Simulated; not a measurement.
# Mg, r2SCAN: a self-consistent calculation at fixed positions

Program: an electronic-structure code (development build), plane waves with its own PAW datasets. The cell is a known structure type with other elements put in, then strained and with its atoms displaced. It was generated, and needn't be a real material.

## Input

Lengths are in Å, energies in eV and positions fractional. Keys for the starting density, mixing and convergence are left out.

```yaml
crystal:
  lattice:
    - [-2.031328, 2.09338, 1.998247]
    - [2.077682, -2.137096, 2.088319]
    - [2.032403, 2.138172, -2.041964]
  atoms:
    - { symbol: Mg, position: [0.972391, 0.993808, 0.992042] }
kpoints:
  mp_grid: { grid: [6, 6, 6], shift: [0.0, 0.5, 0.5] }
magnetization:
  spin_polarized: false
scf:
  occupations: { method: gaussian, width: 0.2453 }
  lower_state_search: "off"
hamiltonian:
  pseudopotentials: { kind: paw }
  xc: r2scan
basis:
  ecutwfc: 500
```

## Result

- Free energy: -1925.9601 eV per cell, -1925.9601 eV per atom (its zero depends on the PAW datasets)
- Energy extrapolated to zero smearing: -1925.9501 eV per cell
- Valence electrons: 10
- k-points at the start of the run: 108
- Spin: not polarised

Electrons near each atom are the smooth valence density's integral over a sphere (radii in Å: Mg 1.40). The spheres may overlap, only waves up to 11 Å⁻¹ are summed, and the values aren't ionic charges.

| Atom | Electrons |
|---|---|
| Mg 1 | 8.60 |

Long-wave Fourier components of the smooth valence density, as its integral over the cell times exp(-iG·r), in electrons:

| h k l | d, Å | Re | Im |
|---|---|---|---|
| 0 1 -1 | 2.970 | 6.96 | -0.08 |
| 0 0 1 | 2.949 | 6.93 | 0.35 |
| 1 -1 0 | 2.946 | 6.87 | 0.93 |
| 0 1 0 | 2.930 | 6.92 | 0.27 |
| 1 0 0 | 2.908 | 6.78 | 1.19 |
| 1 0 -1 | 2.865 | 6.79 | 0.84 |
| 1 -1 1 | 2.115 | 5.89 | 1.10 |
| 1 -1 -1 | 2.055 | 5.87 | 0.50 |
| 1 1 -1 | 2.043 | 5.80 | 0.95 |
| 1 -2 1 | 1.727 | 5.19 | 0.76 |
| 0 1 -2 | 1.714 | 5.21 | -0.32 |
| 1 0 1 | 1.704 | 5.06 | 1.15 |
| 0 2 -1 | 1.704 | 5.19 | 0.14 |
| 1 -2 0 | 1.702 | 5.17 | 0.50 |

This state isn't known to be the ground state.
